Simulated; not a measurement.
# Sr2CuO6WNaF6P, PBE: a self-consistent calculation at fixed positions

Program: an electronic-structure code (development build), plane waves with its own PAW datasets. The cell is a stack of two films. It was generated, and needn't be a real material.

## Input

Lengths are in Å, energies in eV and positions fractional. Keys for the starting density, mixing and convergence are left out.

```yaml
crystal:
  lattice:
    - [5.374417, 0.012558, -0.026086]
    - [2.698439, 4.86372, -0.035215]
    - [-0.044839, -0.042615, 9.175352]
  atoms:
    - { symbol: Sr, position: [0.329297, 0.449971, 0.359173] }
    - { symbol: Sr, position: [0.993548, 0.204817, 0.061118] }
    - { symbol: Cu, position: [0.004431, 0.092869, 0.442337] }
    - { symbol: O, position: [0.508022, 0.112852, 0.09091] }
    - { symbol: O, position: [0.817257, 0.498484, 0.30201] }
    - { symbol: W, position: [0.689545, 0.801338, 0.208535] }
    - { symbol: O, position: [0.579362, 0.638862, 0.05101] }
    - { symbol: O, position: [0.019989, 0.676979, 0.099111] }
    - { symbol: O, position: [0.76346, 0.968173, 0.358109] }
    - { symbol: O, position: [0.304331, 0.97921, 0.306542] }
    - { symbol: Na, position: [0.365379, 0.03013, 0.592925] }
    - { symbol: F, position: [0.170538, 0.856721, 0.720423] }
    - { symbol: F, position: [0.890069, 0.988934, 0.910216] }
    - { symbol: F, position: [0.965186, 0.507083, 0.929101] }
    - { symbol: F, position: [0.169968, 0.412215, 0.727157] }
    - { symbol: F, position: [0.321807, 0.544324, 0.912893] }
    - { symbol: F, position: [0.795531, 0.775272, 0.714047] }
    - { symbol: P, position: [0.040151, 0.653979, 0.817139] }
kpoints:
  mp_grid: { grid: [4, 4, 2], shift: [0.5, 0.5, 0.5] }
magnetization:
  spin_polarized: false
scf:
  occupations: { method: fermi_dirac }
  lower_state_search: "off"
hamiltonian:
  pseudopotentials: { kind: paw }
  xc: pbe
basis:
  ecutwfc: 420
```

## Result

- Free energy: -34593.0446 eV per cell, -1921.8358 eV per atom (its zero depends on the PAW datasets)
- Energy extrapolated to zero smearing: -34592.9401 eV per cell
- Valence electrons: 145
- k-points at the start of the run: 16
- Spin: not polarised

Electrons near each atom are the smooth valence density's integral over a sphere (radii in Å: Sr 1.40, Cu 1.40, O 0.95, W 1.40, Na 1.40, F 0.96, P 1.39). The spheres may overlap, only waves up to 11 Å⁻¹ are summed, and the values aren't ionic charges.

| Atom | Electrons |
|---|---|
| Sr 1 | 8.01 |
| Sr 2 | 8.42 |
| Cu 3 | 18.87 |
| O 4 | 5.68 |
| O 5 | 5.89 |
| W 6 | 14.46 |
| O 7 | 5.63 |
| O 8 | 5.72 |
| O 9 | 5.85 |
| O 10 | 5.70 |
| Na 11 | 8.53 |
| F 12 | 6.75 |
| F 13 | 6.80 |
| F 14 | 7.05 |
| F 15 | 7.02 |
| F 16 | 6.87 |
| F 17 | 6.94 |
| P 18 | 12.30 |

Long-wave Fourier components of the smooth valence density, as its integral over the cell times exp(-iG·r), in electrons:

| h k l | d, Å | Re | Im |
|---|---|---|---|
| 0 0 1 | 9.175 | 5.36 | -14.5 |
| 0 1 0 | 4.857 | 15.8 | 10.4 |
| 1 1 0 | 4.712 | -10.8 | -0.69 |
| 1 0 0 | 4.694 | 26.6 | -1.15 |
| 0 0 2 | 4.587 | -0.82 | 11.4 |
| 0 1 -1 | 4.309 | -19.4 | 20.1 |
| 0 1 1 | 4.277 | -28.7 | 4.78 |
| 1 1 -1 | 4.214 | 3.22 | 9.54 |
| 1 0 -1 | 4.185 | -20.0 | 1.18 |
| 1 0 1 | 4.172 | 14.9 | 18.8 |
| 1 1 1 | 4.169 | -20.4 | 14.3 |
| 0 1 -2 | 3.350 | -1.18 | -15.7 |
| 0 1 2 | 3.320 | 15.8 | -25.4 |
| 1 1 -2 | 3.308 | 28.2 | -31.9 |

This state isn't known to be the ground state.
